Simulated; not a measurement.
# Cd2O2Cl2H2Se2BeCu, a composed functional: a self-consistent calculation at fixed positions

Program: an electronic-structure code (development build), plane waves with its own PAW datasets. The cell is a stack of two films. It was generated, and needn't be a real material.

## Input

Lengths are in Å, energies in eV and positions fractional. Keys for the starting density, mixing and convergence are left out.

```yaml
crystal:
  lattice:
    - [8.966073, 0.386222, 0.170519]
    - [-0.15749, -3.611462, 0.105934]
    - [0.134184, -0.204431, 7.182987]
  atoms:
    - { symbol: Cd, position: [0.731649, 0.905338, 0.264422] }
    - { symbol: Cd, position: [0.229838, 0.374503, 0.436468] }
    - { symbol: O, position: [0.815803, 0.390072, 0.095938] }
    - { symbol: O, position: [0.310469, 0.393933, 0.089304] }
    - { symbol: Cl, position: [0.063578, 0.894492, 0.247797] }
    - { symbol: Cl, position: [0.585102, 0.389982, 0.446471] }
    - { symbol: H, position: [0.913397, 0.356035, 0.088117] }
    - { symbol: H, position: [0.409936, 0.388839, 0.092325] }
    - { symbol: Se, position: [0.549945, 0.370345, 0.691698] }
    - { symbol: Se, position: [0.826761, 0.334036, 0.857399] }
    - { symbol: Be, position: [0.769053, 0.847507, 0.668312] }
    - { symbol: Cu, position: [0.324862, 0.865133, 0.707824] }
kpoints:
  mp_grid: { grid: [2, 5, 3], shift: [0.5, 0.5, 0.0] }
magnetization:
  spin_polarized: false
scf:
  occupations: { method: fermi_dirac }
  lower_state_search: "off"
hamiltonian:
  pseudopotentials: { kind: paw }
  xc: { exchange: rpbe, correlation: lyp }
basis:
  ecutwfc: 420
```

## Result

- Free energy: -37523.6472 eV per cell, -3126.9706 eV per atom (its zero depends on the PAW datasets)
- Energy extrapolated to zero smearing: -37523.5830 eV per cell
- Valence electrons: 121
- k-points at the start of the run: 15
- Spin: not polarised

Electrons near each atom are the smooth valence density's integral over a sphere (radii in Å: Cd 1.40, O 0.95, Cl 1.28, H 0.66, Se 1.40, Be 1.31, Cu 1.40). The spheres may overlap, only waves up to 11 Å⁻¹ are summed, and the values aren't ionic charges.

| Atom | Electrons |
|---|---|
| Cd 1 | 18.75 |
| Cd 2 | 18.55 |
| O 3 | 6.07 |
| O 4 | 5.76 |
| Cl 5 | 6.20 |
| Cl 6 | 7.00 |
| H 7 | 1.29 |
| H 8 | 1.29 |
| Se 9 | 15.90 |
| Se 10 | 15.69 |
| Be 11 | 1.66 |
| Cu 12 | 18.11 |

Long-wave Fourier components of the smooth valence density, as its integral over the cell times exp(-iG·r), in electrons:

| h k l | d, Å | Re | Im |
|---|---|---|---|
| 1 0 0 | 8.935 | -14.5 | 3.85 |
| 0 0 1 | 7.169 | -14.8 | 3.11 |
| 1 0 1 | 5.709 | 23.0 | 3.22 |
| 1 0 -1 | 5.482 | 4.47 | 38.2 |
| 2 0 0 | 4.468 | -40.4 | 9.82 |
| 2 0 1 | 3.864 | -16.3 | 34.5 |
| 2 0 -1 | 3.723 | 20.9 | 5.49 |
| 0 1 0 | 3.596 | -9.91 | -16.0 |
| 0 0 2 | 3.585 | -26.3 | 0.88 |
| 1 -1 0 | 3.443 | -1.79 | 2.83 |
| 1 0 2 | 3.376 | 1.25 | -0.24 |
| 0 1 1 | 3.295 | 6.81 | -8.60 |
| 1 0 -2 | 3.280 | 17.3 | -29.6 |
| 1 1 0 | 3.239 | 8.23 | 3.33 |

This state isn't known to be the ground state.
